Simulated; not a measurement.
# Sc2Cl6, PBEsol: a self-consistent calculation at fixed positions

Program: an electronic-structure code (development build), plane waves with its own PAW datasets. The cell is strained, with displaced atoms. It was generated, and needn't be a real material.

## Input

Lengths are in Å, energies in eV and positions fractional. Keys for the starting density, mixing and convergence are left out.

```yaml
crystal:
  lattice:
    - [6.287714, -0.072998, -0.041901]
    - [-3.207075, 5.764895, 0.060283]
    - [0.003185, -3.776697, 6.103638]
  atoms:
    - { symbol: Sc, position: [0.268732, 0.617622, 0.971324] }
    - { symbol: Sc, position: [0.664768, 0.330657, 0.998837] }
    - { symbol: Cl, position: [0.742625, 0.147419, 0.235714] }
    - { symbol: Cl, position: [0.136711, 0.816837, 0.21858] }
    - { symbol: Cl, position: [0.405022, 0.529702, 0.292125] }
    - { symbol: Cl, position: [0.220422, 0.805457, 0.768289] }
    - { symbol: Cl, position: [0.906995, 0.158174, 0.71582] }
    - { symbol: Cl, position: [0.582721, 0.452557, 0.72326] }
kpoints:
  mp_grid: { grid: [4, 4, 3], shift: [0.0, 0.5, 0.0] }
magnetization:
  spin_polarized: false
scf:
  occupations: { method: fermi_dirac }
  lower_state_search: "off"
hamiltonian:
  pseudopotentials: { kind: paw }
  xc: pbesol
basis:
  ecutwfc: 420
```

## Result

- Free energy: -10601.8903 eV per cell, -1325.2363 eV per atom (its zero depends on the PAW datasets)
- Energy extrapolated to zero smearing: -10601.8902 eV per cell
- Valence electrons: 64
- k-points at the start of the run: 24
- Spin: not polarised

Electrons near each atom are the smooth valence density's integral over a sphere (radii in Å: Sc 1.40, Cl 1.28). The spheres may overlap, only waves up to 11 Å⁻¹ are summed, and the values aren't ionic charges.

| Atom | Electrons |
|---|---|
| Sc 1 | 9.76 |
| Sc 2 | 9.18 |
| Cl 3 | 6.13 |
| Cl 4 | 6.29 |
| Cl 5 | 6.11 |
| Cl 6 | 6.19 |
| Cl 7 | 6.18 |
| Cl 8 | 6.13 |

Long-wave Fourier components of the smooth valence density, as the integral over the cell of the density times exp(-iG·r), in electrons:

| h k l | d, Å | Re | Im |
|---|---|---|---|
| 0 0 1 | 6.129 | 16.6 | 1.76 |
| 0 1 -1 | 5.447 | -9.31 | 2.35 |
| 1 -1 0 | 5.352 | -13.5 | 0.41 |
| 1 0 0 | 5.227 | -5.80 | -2.62 |
| 0 1 0 | 4.891 | -10.5 | -1.09 |
| 1 -1 1 | 4.723 | -9.61 | -1.84 |
| 1 0 -1 | 4.704 | -2.86 | -3.94 |
| 1 -1 -1 | 3.575 | -11.7 | -3.20 |
| 0 1 -2 | 3.561 | -4.40 | 2.55 |
| 1 0 1 | 3.508 | -3.08 | -0.51 |
| 1 -2 1 | 3.296 | 1.06 | 1.54 |
| 1 1 -1 | 3.231 | 3.41 | 3.06 |
| 2 -1 0 | 3.143 | 0.50 | 4.98 |
| 0 1 1 | 3.114 | -5.01 | -1.14 |

This state isn't known to be the ground state.
